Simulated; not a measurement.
# Mg8Zn16, a composed functional: a self-consistent calculation at fixed positions

Program: an electronic-structure code (development build), plane waves with its own PAW datasets. The cell is disordered. It was generated, and needn't be a real material.

## Input

Lengths are in Å, energies in eV and positions fractional. Keys for the starting density, mixing and convergence are left out.

```yaml
crystal:
  lattice:
    - [8.755662, -0.179175, 0.401655]
    - [-0.782893, 6.443619, 1.065173]
    - [0.383651, -0.764146, 7.334374]
  atoms:
    - { symbol: Mg, position: [0.547452, 0.176966, 0.308137] }
    - { symbol: Mg, position: [0.274508, 0.338514, 0.377853] }
    - { symbol: Mg, position: [0.57807, 0.976468, 0.990092] }
    - { symbol: Mg, position: [0.280187, 0.951708, 0.169779] }
    - { symbol: Mg, position: [0.849872, 0.590633, 0.805361] }
    - { symbol: Mg, position: [0.53619, 0.551746, 0.910077] }
    - { symbol: Mg, position: [0.816969, 0.814689, 0.13805] }
    - { symbol: Mg, position: [0.35712, 0.825931, 0.774099] }
    - { symbol: Zn, position: [0.132229, 0.018907, 0.589545] }
    - { symbol: Zn, position: [0.240778, 0.511046, 0.052221] }
    - { symbol: Zn, position: [0.479947, 0.561044, 0.57276] }
    - { symbol: Zn, position: [0.545107, 0.604046, 0.247269] }
    - { symbol: Zn, position: [0.768843, 0.46408, 0.384518] }
    - { symbol: Zn, position: [0.082824, 0.791181, 0.948077] }
    - { symbol: Zn, position: [0.211048, 0.420327, 0.726092] }
    - { symbol: Zn, position: [0.246628, 0.71133, 0.475179] }
    - { symbol: Zn, position: [0.675327, 0.850878, 0.667142] }
    - { symbol: Zn, position: [0.816272, 0.077745, 0.396362] }
    - { symbol: Zn, position: [0.438027, 0.220044, 0.749727] }
    - { symbol: Zn, position: [0.802441, 0.271737, 0.069142] }
    - { symbol: Zn, position: [0.916214, 0.048461, 0.834591] }
    - { symbol: Zn, position: [0.05653, 0.190222, 0.175539] }
    - { symbol: Zn, position: [0.728133, 0.24213, 0.682289] }
    - { symbol: Zn, position: [0.037901, 0.635692, 0.272405] }
kpoints:
  mp_grid: { grid: [2, 3, 3], shift: [0.0, 0.5, 0.0] }
magnetization:
  spin_polarized: false
scf:
  occupations: { method: fermi_dirac, width: 0.0685 }
  lower_state_search: "off"
hamiltonian:
  pseudopotentials: { kind: paw }
  xc: { exchange: r2scan, correlation: pbesol }
basis:
  ecutwfc: 500
```

## Result

- Free energy: -68709.9098 eV per cell, -2862.9129 eV per atom (its zero depends on the PAW datasets)
- Energy extrapolated to zero smearing: -68709.8471 eV per cell
- Valence electrons: 272
- k-points at the start of the run: 10
- Spin: not polarised

Electrons near each atom are the smooth valence density's integral over a sphere (radii in Å: Mg 1.40, Zn 1.40). The spheres may overlap, only waves up to 11 Å⁻¹ are summed, and the values aren't ionic charges.

| Atom | Electrons |
|---|---|
| Mg 1 | 9.03 |
| Mg 2 | 9.15 |
| Mg 3 | 9.14 |
| Mg 4 | 9.03 |
| Mg 5 | 8.99 |
| Mg 6 | 9.21 |
| Mg 7 | 9.15 |
| Mg 8 | 9.23 |
| Zn 9 | 11.19 |
| Zn 10 | 11.42 |
| Zn 11 | 11.58 |
| Zn 12 | 11.40 |
| Zn 13 | 11.38 |
| Zn 14 | 11.49 |
| Zn 15 | 11.32 |
| Zn 16 | 11.49 |
| Zn 17 | 11.42 |
| Zn 18 | 11.38 |
| Zn 19 | 11.38 |
| Zn 20 | 11.35 |
| Zn 21 | 11.38 |
| Zn 22 | 11.31 |
| Zn 23 | 11.45 |
| Zn 24 | 11.37 |

Long-wave Fourier components of the smooth valence density, as its integral over the cell times exp(-iG·r), in electrons:

| h k l | d, Å | Re | Im |
|---|---|---|---|
| 1 0 0 | 8.640 | -3.25 | 2.18 |
| 0 0 1 | 7.331 | 3.05 | 2.91 |
| 0 1 0 | 6.506 | -6.18 | 2.04 |
| 1 0 1 | 5.912 | 14.4 | -10.9 |
| 1 -1 0 | 5.579 | 1.88 | 13.8 |
| 1 0 -1 | 5.315 | 11.4 | 19.0 |
| 0 1 1 | 5.037 | 4.36 | 18.3 |
| 1 1 0 | 4.884 | 33.0 | 12.7 |
| 0 1 -1 | 4.711 | 10.6 | -1.13 |
| 1 -1 1 | 4.465 | -10.3 | 8.26 |
| 1 -1 -1 | 4.415 | -1.48 | -4.67 |
| 2 0 0 | 4.320 | -24.3 | -5.59 |
| 1 1 1 | 4.291 | -15.3 | 6.35 |
| 2 0 1 | 3.910 | 11.9 | 1.12 |

This state isn't known to be the ground state.
